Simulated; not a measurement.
# In4Au2Eu2, PBE: a self-consistent calculation at fixed positions

Program: an electronic-structure code (development build), plane waves with its own PAW datasets. The cell matches entry 7209385 of the Crystallography Open Database, at 1.007 times its volume per atom.

## Input

Lengths are in Å, energies in eV and positions fractional. Keys for the starting density, mixing and convergence are left out.

```yaml
crystal:
  lattice:
    - [2.3457175, 5.53982203, 0.0]
    - [2.3457175, -5.53982203, 0.0]
    - [0.0, 0.0, -7.5517972]
  atoms:
    - { symbol: In, position: [0.36364, 0.63636, 0.94763] }
    - { symbol: In, position: [0.63636, 0.36364, 0.44763] }
    - { symbol: In, position: [0.63636, 0.36364, 0.05237] }
    - { symbol: In, position: [0.36364, 0.63636, 0.55237] }
    - { symbol: Au, position: [0.78946, 0.21054, 0.75] }
    - { symbol: Au, position: [0.21054, 0.78946, 0.25] }
    - { symbol: Eu, position: [0.07593, 0.92407, 0.75] }
    - { symbol: Eu, position: [0.92407, 0.07593, 0.25] }
kpoints:
  mp_grid: { grid: [4, 4, 3], shift: [0.5, 0.5, 0.5] }
magnetization:
  spin_polarized: true
scf:
  occupations: { method: gaussian, width: 0.1107 }
hamiltonian:
  pseudopotentials: { kind: paw }
  xc: pbe
basis:
  ecutwfc: 420
```

## Result

- Free energy: -66227.4373 eV per cell, -8278.4297 eV per atom (its zero depends on the PAW datasets)
- Energy extrapolated to zero smearing: -66227.4193 eV per cell
- Valence electrons: 124
- k-points at the start of the run: 12
- Spin: collinear
- Total spin moment of the cell: about 14.0 μB

Electrons near each atom are the smooth valence density's integral over a sphere (radii in Å: In 1.40, Au 1.40, Eu 1.40). The spheres may overlap, only waves up to 11 Å⁻¹ are summed, and the values aren't ionic charges. The spin moments are the program's own, from other spheres that don't overlap.

| Atom | Electrons | Spin moment, μB |
|---|---|---|
| In 1 | 11.51 | -0.01 |
| In 2 | 11.51 | -0.01 |
| In 3 | 11.51 | -0.01 |
| In 4 | 11.51 | -0.01 |
| Au 5 | 17.89 | -0.01 |
| Au 6 | 17.89 | -0.01 |
| Eu 7 | 14.79 | 6.77 |
| Eu 8 | 14.79 | 6.77 |

Long-wave Fourier components of the smooth valence density, as its integral over the cell times exp(-iG·r), in electrons:

| h k l | d, Å | Re | Im |
|---|---|---|---|
| 1 -1 0 | 5.540 | -18.8 | 0.00 |
| 1 -1 1 | 4.467 | -6.32 | 0.00 |
| 1 -1 -1 | 4.467 | 6.32 | 0.00 |
| 0 1 0 | 4.320 | 3.95 | 0.00 |
| 1 0 0 | 4.320 | 3.95 | 0.00 |
| 0 0 2 | 3.776 | -22.4 | 0.00 |
| 0 1 1 | 3.750 | 7.58 | 0.00 |
| 0 1 -1 | 3.750 | -7.58 | 0.00 |
| 1 0 1 | 3.750 | -7.58 | 0.00 |
| 1 0 -1 | 3.750 | 7.58 | 0.00 |
| 1 -1 2 | 3.120 | 6.20 | 0.00 |
| 1 -1 -2 | 3.120 | 6.20 | 0.00 |
| 1 -2 0 | 2.902 | 11.9 | 0.00 |
| 2 -1 0 | 2.902 | 11.9 | 0.00 |

This state isn't known to be the ground state.
